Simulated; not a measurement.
# O5Tb5Tl, a composed functional: a self-consistent calculation at fixed positions

Program: an electronic-structure code (development build), plane waves with its own PAW datasets. The cell is a known structure type with other elements put in, at an estimated volume. It was generated, and needn't be a real material.

## Input

Lengths are in Å, energies in eV and positions fractional. Keys for the starting density, mixing and convergence are left out.

```yaml
crystal:
  lattice:
    - [0.0, 4.78685965, 0.0]
    - [5.74930927, -2.39342933, 0.0]
    - [2.28742154, 0.0, -6.4630452]
  atoms:
    - { symbol: O, position: [0.501, 0.002, 0.929] }
    - { symbol: O, position: [0.833, 0.666, 0.307] }
    - { symbol: Tb, position: [0.287, 0.574, 0.337] }
    - { symbol: Tl, position: [0.0, 0.0, 0.0] }
    - { symbol: Tb, position: [0.717, 0.434, 0.655] }
    - { symbol: O, position: [0.154, 0.308, 0.664] }
    - { symbol: Tb, position: [0.989, 0.978, 0.457] }
    - { symbol: Tb, position: [0.67, 0.34, 0.148] }
    - { symbol: O, position: [0.849, 0.698, 0.809] }
    - { symbol: O, position: [0.139, 0.278, 0.162] }
    - { symbol: Tb, position: [0.293, 0.586, 0.862] }
kpoints:
  mp_grid: { grid: [4, 4, 3], shift: [0.0, 0.0, 0.5] }
magnetization:
  spin_polarized: false
scf:
  occupations: { method: fermi_dirac }
  lower_state_search: "off"
hamiltonian:
  pseudopotentials: { kind: paw }
  xc: { exchange: b88, correlation: pbe }
basis:
  ecutwfc: 420
```

## Result

- Free energy: -64182.1382 eV per cell, -5834.7398 eV per atom (its zero depends on the PAW datasets)
- Energy extrapolated to zero smearing: -64180.3879 eV per cell
- Valence electrons: 138
- k-points at the start of the run: 17
- Spin: not polarised

Electrons near each atom are the smooth valence density's integral over a sphere (radii in Å: O 0.95, Tb 1.40, Tl 1.40). The spheres may overlap, only waves up to 11 Å⁻¹ are summed, and the values aren't ionic charges.

| Atom | Electrons |
|---|---|
| O 1 | 5.52 |
| O 2 | 5.69 |
| Tb 3 | 17.12 |
| Tl 4 | 11.44 |
| Tb 5 | 17.24 |
| O 6 | 5.65 |
| Tb 7 | 17.08 |
| Tb 8 | 17.07 |
| O 9 | 5.70 |
| O 10 | 5.78 |
| Tb 11 | 17.13 |

Long-wave Fourier components of the smooth valence density, as its integral over the cell times exp(-iG·r), in electrons:

| h k l | d, Å | Re | Im |
|---|---|---|---|
| 0 0 1 | 6.463 | 2.95 | -3.03 |
| 0 1 0 | 5.420 | -26.7 | -2.97 |
| 0 1 1 | 5.068 | -2.74 | -9.93 |
| 1 -1 0 | 4.379 | 13.4 | -0.33 |
| 1 0 0 | 4.379 | 13.4 | 0.33 |
| 1 -1 -1 | 3.876 | -13.8 | 5.70 |
| 1 0 1 | 3.876 | -13.8 | -5.70 |
| 0 1 -1 | 3.603 | 6.94 | -0.02 |
| 1 0 -1 | 3.418 | -9.38 | 0.14 |
| 1 -1 1 | 3.418 | -9.38 | -0.14 |
| 0 1 2 | 3.302 | -2.33 | 6.88 |
| 0 0 2 | 3.232 | -5.89 | 7.83 |
| 1 -2 -1 | 2.941 | 3.91 | 5.77 |
| 1 1 1 | 2.941 | 3.91 | -5.77 |

This state isn't known to be the ground state.
